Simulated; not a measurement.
# Rh3Mo, a composed functional: a self-consistent calculation at fixed positions

Program: an electronic-structure code (development build), plane waves with its own PAW datasets. The cell is a known structure type with other elements put in, at an estimated volume. It was generated, and needn't be a real material.

## Input

Lengths are in Å, energies in eV and positions fractional. Keys for the starting density, mixing and convergence are left out.

```yaml
crystal:
  lattice:
    - [3.87393362, 0.0, 0.0]
    - [0.0, 3.87393362, 0.0]
    - [0.0, 0.0, 3.87393362]
  atoms:
    - { symbol: Rh, position: [0.0, 0.5, 0.5] }
    - { symbol: Rh, position: [0.5, 0.0, 0.5] }
    - { symbol: Rh, position: [0.5, 0.5, 0.0] }
    - { symbol: Mo, position: [0.0, 0.0, 0.0] }
kpoints:
  mp_grid: { grid: [5, 5, 5], shift: [0.5, 0.5, 0.5] }
magnetization:
  spin_polarized: false
scf:
  occupations: { method: fermi_dirac, width: 0.067 }
  lower_state_search: "off"
hamiltonian:
  pseudopotentials: { kind: paw }
  xc: { exchange: slater, correlation: pbe }
basis:
  ecutwfc: 420
```

## Result

- Free energy: -23482.6906 eV per cell, -5870.6726 eV per atom (its zero depends on the PAW datasets)
- Energy extrapolated to zero smearing: -23482.6626 eV per cell
- Valence electrons: 65
- k-points at the start of the run: 10
- Spin: not polarised

Electrons near each atom are the smooth valence density's integral over a sphere (radii in Å: Rh 1.40, Mo 1.40). The spheres may overlap, only waves up to 11 Å⁻¹ are summed, and the values aren't ionic charges.

| Atom | Electrons |
|---|---|
| Rh 1 | 16.40 |
| Rh 2 | 16.40 |
| Rh 3 | 16.40 |
| Mo 4 | 12.61 |

Long-wave Fourier components of the smooth valence density, as its integral over the cell times exp(-iG·r), in electrons:

| h k l | d, Å | Re | Im |
|---|---|---|---|
| 0 0 1 | 3.874 | -3.19 | 0.00 |
| 0 1 0 | 3.874 | -3.19 | 0.00 |
| 1 0 0 | 3.874 | -3.19 | 0.00 |
| 0 1 1 | 2.739 | -2.92 | 0.00 |
| 0 1 -1 | 2.739 | -2.92 | 0.00 |
| 1 0 1 | 2.739 | -2.92 | 0.00 |
| 1 0 -1 | 2.739 | -2.92 | 0.00 |
| 1 1 0 | 2.739 | -2.92 | 0.00 |
| 1 -1 0 | 2.739 | -2.92 | 0.00 |
| 1 1 1 | 2.237 | 28.3 | 0.00 |
| 1 1 -1 | 2.237 | 28.3 | 0.00 |
| 1 -1 1 | 2.237 | 28.3 | 0.00 |
| 1 -1 -1 | 2.237 | 28.3 | 0.00 |
| 0 0 2 | 1.937 | 22.8 | 0.00 |

This state isn't known to be the ground state.
